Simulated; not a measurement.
# I2O8Be2, r2SCAN: a self-consistent calculation at fixed positions

Program: an electronic-structure code (development build), plane waves with its own PAW datasets. The cell is a known structure type with other elements put in, then strained and with its atoms displaced. It was generated, and needn't be a real material.

## Input

Lengths are in Å, energies in eV and positions fractional. Keys for the starting density, mixing and convergence are left out.

```yaml
crystal:
  lattice:
    - [-0.000217, 5.20038, -0.088286]
    - [4.97994, -0.000217, -0.082161]
    - [2.580082, 2.697027, -5.582982]
  atoms:
    - { symbol: I, position: [0.474601, 0.516404, 0.030368] }
    - { symbol: I, position: [0.265956, 0.760464, 0.478931] }
    - { symbol: O, position: [0.216461, 0.306335, 0.659391] }
    - { symbol: O, position: [0.084838, 0.37233, 0.151653] }
    - { symbol: O, position: [0.150786, 0.005593, 0.63397] }
    - { symbol: O, position: [0.767258, 0.504027, 0.142476] }
    - { symbol: O, position: [0.51027, 0.894885, 0.863467] }
    - { symbol: O, position: [0.639111, 0.850171, 0.362437] }
    - { symbol: O, position: [0.652825, 0.275595, 0.852482] }
    - { symbol: O, position: [0.002641, 0.697709, 0.366352] }
    - { symbol: Be, position: [0.003036, 0.014449, 0.977047] }
    - { symbol: Be, position: [0.762947, 0.238143, 0.492572] }
kpoints:
  mp_grid: { grid: [4, 4, 4], shift: [0.0, 0.5, 0.5] }
magnetization:
  spin_polarized: false
scf:
  occupations: { method: fermi_dirac, width: 0.0396 }
  lower_state_search: "off"
hamiltonian:
  pseudopotentials: { kind: paw }
  xc: r2scan
basis:
  ecutwfc: 500
```

## Result

- Free energy: -19766.3353 eV per cell, -1647.1946 eV per atom (its zero depends on the PAW datasets)
- Energy extrapolated to zero smearing: -19766.3273 eV per cell
- Valence electrons: 86
- k-points at the start of the run: 32
- Spin: not polarised

Electrons near each atom are the smooth valence density's integral over a sphere (radii in Å: I 1.40, O 0.95, Be 1.31). The spheres may overlap, only waves up to 11 Å⁻¹ are summed, and the values aren't ionic charges.

| Atom | Electrons |
|---|---|
| I 1 | 16.18 |
| I 2 | 16.21 |
| O 3 | 5.67 |
| O 4 | 5.74 |
| O 5 | 5.77 |
| O 6 | 5.65 |
| O 7 | 5.83 |
| O 8 | 5.80 |
| O 9 | 5.60 |
| O 10 | 5.67 |
| Be 11 | 1.19 |
| Be 12 | 1.04 |

Long-wave Fourier components of the smooth valence density, as its integral over the cell times exp(-iG·r), in electrons:

| h k l | d, Å | Re | Im |
|---|---|---|---|
| 0 0 1 | 5.493 | -0.48 | -4.18 |
| 1 0 1 | 4.763 | -10.2 | 11.7 |
| 1 0 0 | 4.637 | -10.2 | -12.3 |
| 0 1 1 | 4.591 | -7.20 | -3.96 |
| 0 1 0 | 4.479 | -11.8 | 11.6 |
| 1 -1 0 | 3.597 | -2.54 | 1.93 |
| 1 1 1 | 3.594 | 2.91 | 1.62 |
| 1 1 2 | 3.075 | 11.6 | -0.69 |
| 1 0 2 | 3.044 | -21.0 | -19.5 |
| 1 -1 1 | 3.009 | 12.9 | 4.03 |
| 1 -1 -1 | 3.009 | 9.61 | 2.02 |
| 0 1 2 | 2.997 | -21.7 | 24.9 |
| 1 0 -1 | 2.946 | -19.1 | 19.3 |
| 1 1 0 | 2.944 | 7.54 | -6.30 |

This state isn't known to be the ground state.
